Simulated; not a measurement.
# YAs2Rh2, r2SCAN +U: a self-consistent calculation at fixed positions

Program: an electronic-structure code (development build), plane waves with its own PAW datasets. The cell is a known structure type with other elements put in, then strained and with its atoms displaced. It was generated, and needn't be a real material.

## Input

Lengths are in Å, energies in eV and positions fractional. Keys for the starting density, mixing and convergence are left out.

```yaml
crystal:
  lattice:
    - [-0.000512, 4.116401, 0.023657]
    - [4.145107, -0.000512, -0.04721]
    - [2.13102, 2.028519, -5.190908]
  atoms:
    - { symbol: "Y", position: [0.971432, 0.021532, 0.026703] }
    - { symbol: As, position: [0.374416, 0.303154, 0.242794] }
    - { symbol: As, position: [0.622879, 0.613037, 0.76223] }
    - { symbol: Rh, position: [0.802982, 0.22783, 0.467643] }
    - { symbol: Rh, position: [0.261058, 0.773234, 0.476213] }
kpoints:
  mp_grid: { grid: [5, 5, 4], shift: [0.5, 0.5, 0.0] }
magnetization:
  spin_polarized: false
scf:
  occupations: { method: fermi_dirac }
  lower_state_search: "off"
hamiltonian:
  pseudopotentials: { kind: paw }
  xc: r2scan
  hubbard:
    projectors: all-electron-ortho-atomic
    sites: [{ species: Rh, l: d, u_eff: 3.03 }]
basis:
  ecutwfc: 500
```

## Result

- Free energy: -26418.7128 eV per cell, -5283.7426 eV per atom (its zero depends on the PAW datasets)
- Energy extrapolated to zero smearing: -26418.6724 eV per cell
- Valence electrons: 75
- k-points at the start of the run: 51
- Spin: not polarised

Electrons near each atom are the smooth valence density's integral over a sphere (radii in Å: Y 1.40, As 1.40, Rh 1.40). The spheres may overlap, only waves up to 11 Å⁻¹ are summed, and the values aren't ionic charges.

| Atom | Electrons |
|---|---|
| Y 1 | 8.82 |
| As 2 | 15.07 |
| As 3 | 14.35 |
| Rh 4 | 16.69 |
| Rh 5 | 16.82 |

Eigenvalues of the Hubbard occupation matrices (for one spin):

- Rh 4 4d: 0.80 0.86 0.87 0.88 0.89
- Rh 5 4d: 0.80 0.84 0.87 0.88 0.91

Long-wave Fourier components of the smooth valence density, as its integral over the cell times exp(-iG·r), in electrons:

| h k l | d, Å | Re | Im |
|---|---|---|---|
| 0 0 1 | 5.178 | -18.9 | -6.50 |
| 0 1 1 | 3.878 | -17.2 | -7.70 |
| 1 0 0 | 3.840 | -6.53 | 0.42 |
| 0 1 0 | 3.818 | -2.27 | -4.28 |
| 1 0 1 | 3.810 | -13.2 | 0.25 |
| 1 -1 0 | 2.921 | 3.49 | 0.69 |
| 1 1 1 | 2.920 | 2.33 | 4.87 |
| 0 1 2 | 2.683 | 15.8 | 1.16 |
| 1 0 -1 | 2.660 | 13.5 | 3.02 |
| 1 0 2 | 2.630 | 17.1 | -0.76 |
| 0 1 -1 | 2.623 | 16.0 | 4.55 |
| 0 0 2 | 2.589 | 3.58 | 5.71 |
| 1 -1 -1 | 2.571 | 24.7 | -5.62 |
| 1 1 2 | 2.552 | 27.5 | 2.78 |

This state isn't known to be the ground state.
